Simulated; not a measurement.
# O7Ca3Mn2, PBE +U: a self-consistent calculation at fixed positions

Program: an electronic-structure code (development build), plane waves with its own PAW datasets. The cell matches entry 1533328 of the Crystallography Open Database, at 0.991 times its volume per atom.

## Input

Lengths are in Å, energies in eV and positions fractional. Keys for the starting density, mixing and convergence are left out.

```yaml
crystal:
  lattice:
    - [-1.84223669, 1.84223669, 9.71405123]
    - [1.84223669, -1.84223669, 9.71405123]
    - [1.84223669, 1.84223669, -9.71405123]
  atoms:
    - { symbol: O, position: [0.0, 0.0, 0.0] }
    - { symbol: Ca, position: [0.3114, 0.3114, 0.0] }
    - { symbol: Ca, position: [0.6886, 0.6886, 0.0] }
    - { symbol: O, position: [0.5872, 0.0872, 0.5] }
    - { symbol: O, position: [0.0872, 0.5872, 0.5] }
    - { symbol: O, position: [0.4128, 0.9128, 0.5] }
    - { symbol: O, position: [0.9128, 0.4128, 0.5] }
    - { symbol: Mn, position: [0.0987, 0.0987, 0.0], spin: 4.5 }
    - { symbol: Mn, position: [0.9013, 0.9013, 0.0], spin: 4.5 }
    - { symbol: O, position: [0.1999, 0.1999, 0.0] }
    - { symbol: O, position: [0.8001, 0.8001, 0.0] }
    - { symbol: Ca, position: [0.5, 0.5, 0.0] }
kpoints:
  mp_grid: { grid: [5, 5, 7], shift: [0.5, 0.5, 0.5] }
magnetization:
  spin_polarized: true
scf:
  occupations: { method: cold, width: 0.0932 }
hamiltonian:
  pseudopotentials: { kind: paw }
  xc: pbe
  hubbard:
    projectors: all-electron-ortho-atomic
    sites: [{ species: Mn, l: d, u_eff: 6.92 }]
basis:
  ecutwfc: 420
```

## Result

- Free energy: -17221.5695 eV per cell, -1435.1308 eV per atom (its zero depends on the PAW datasets)
- Energy extrapolated to zero smearing: -17221.5698 eV per cell
- Valence electrons: 102
- k-points at the start of the run: 54
- Spin: collinear
- Total spin moment of the cell: about 6.0 μB

Electrons near each atom are the smooth valence density's integral over a sphere (radii in Å: O 0.95, Ca 1.40, Mn 1.40). The spheres may overlap, only waves up to 11 Å⁻¹ are summed, and the values aren't ionic charges. The spin moments are the program's own, from other spheres that don't overlap.

| Atom | Electrons | Spin moment, μB |
|---|---|---|
| O 1 | 5.70 | -0.31 |
| Ca 2 | 8.56 | 0.00 |
| Ca 3 | 8.56 | 0.00 |
| O 4 | 5.78 | -0.14 |
| O 5 | 5.78 | -0.14 |
| O 6 | 5.78 | -0.14 |
| O 7 | 5.78 | -0.14 |
| Mn 8 | 16.00 | 2.99 |
| Mn 9 | 16.00 | 2.99 |
| O 10 | 5.67 | -0.08 |
| O 11 | 5.67 | -0.08 |
| Ca 12 | 8.57 | 0.01 |

Long-wave Fourier components of the smooth valence density, as its integral over the cell times exp(-iG·r), in electrons:

| h k l | d, Å | Re | Im |
|---|---|---|---|
| 1 1 -1 | 9.714 | 12.4 | 0.00 |
| 2 2 -2 | 4.857 | -15.6 | 0.00 |
| 0 1 -1 | 3.620 | 14.9 | 0.00 |
| 0 1 0 | 3.620 | 14.9 | 0.00 |
| 1 0 0 | 3.620 | 14.9 | 0.00 |
| 1 0 -1 | 3.620 | 14.9 | 0.00 |
| 3 3 -3 | 3.238 | -14.6 | 0.00 |
| 1 2 -2 | 3.202 | -4.09 | 0.00 |
| 1 2 -1 | 3.202 | -4.09 | 0.00 |
| 2 1 -1 | 3.202 | -4.09 | 0.00 |
| 2 1 -2 | 3.202 | -4.09 | 0.00 |
| 2 3 -3 | 2.674 | -20.9 | 0.00 |
| 2 3 -2 | 2.674 | -20.9 | 0.00 |
| 3 2 -2 | 2.674 | -20.9 | 0.00 |

This state isn't known to be the ground state.
